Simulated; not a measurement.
# IrAs, PBE +U: a self-consistent calculation at fixed positions

Program: an electronic-structure code (development build), plane waves with its own PAW datasets. The cell is a known structure type with other elements put in, at an estimated volume. It was generated, and needn't be a real material.

## Input

Lengths are in Å, energies in eV and positions fractional. Keys for the starting density, mixing and convergence are left out.

```yaml
crystal:
  lattice:
    - [0.0, 2.81867411, 2.81867411]
    - [2.81867411, 0.0, 2.81867411]
    - [2.81867411, 2.81867411, 0.0]
  atoms:
    - { symbol: Ir, position: [0.0, 0.0, 0.0], spin: 4.0 }
    - { symbol: As, position: [0.25, 0.25, 0.25] }
kpoints:
  mp_grid: { grid: [6, 6, 6], shift: [0.0, 0.0, 0.0] }
magnetization:
  spin_polarized: true
scf:
  occupations: { method: gaussian, width: 0.0613 }
hamiltonian:
  pseudopotentials: { kind: paw }
  xc: pbe
  hubbard:
    projectors: all-electron-ortho-atomic
    sites: [{ species: Ir, l: d, u_eff: 3.31 }]
basis:
  ecutwfc: 420
```

## Result

- Free energy: -16788.8844 eV per cell, -8394.4422 eV per atom (its zero depends on the PAW datasets)
- Energy extrapolated to zero smearing: -16788.8834 eV per cell
- Valence electrons: 32
- k-points at the start of the run: 16
- Spin: collinear, with every site's spin moment under 0.01 μB

Electrons near each atom are the smooth valence density's integral over a sphere (radii in Å: Ir 1.40, As 1.40). The spheres may overlap, only waves up to 11 Å⁻¹ are summed, and the values aren't ionic charges.

| Atom | Electrons |
|---|---|
| Ir 1 | 16.08 |
| As 2 | 14.28 |

Eigenvalues of the Hubbard occupation matrices (spin up; spin down):

- Ir 1 5d: 0.76 0.76 0.76 0.92 0.92; 0.76 0.76 0.76 0.92 0.92

Long-wave Fourier components of the smooth valence density, as its integral over the cell times exp(-iG·r), in electrons:

| h k l | d, Å | Re | Im |
|---|---|---|---|
| 0 0 1 | 3.255 | 10.7 | -10.5 |
| 0 1 0 | 3.255 | 10.7 | -10.5 |
| 1 0 0 | 3.255 | 10.7 | -10.5 |
| 1 1 1 | 3.255 | 10.7 | 10.5 |
| 0 1 1 | 2.819 | -0.20 | 0.00 |
| 1 0 1 | 2.819 | -0.20 | 0.00 |
| 1 1 0 | 2.819 | -0.20 | 0.00 |
| 1 2 1 | 1.993 | 12.8 | 0.00 |
| 2 1 1 | 1.993 | 12.8 | 0.00 |
| 0 1 -1 | 1.993 | 12.8 | 0.00 |
| 1 0 -1 | 1.993 | 12.8 | 0.00 |
| 1 1 2 | 1.993 | 12.8 | 0.00 |
| 1 -1 0 | 1.993 | 12.8 | 0.00 |
| 0 1 2 | 1.700 | 4.03 | 5.92 |

This state isn't known to be the ground state.
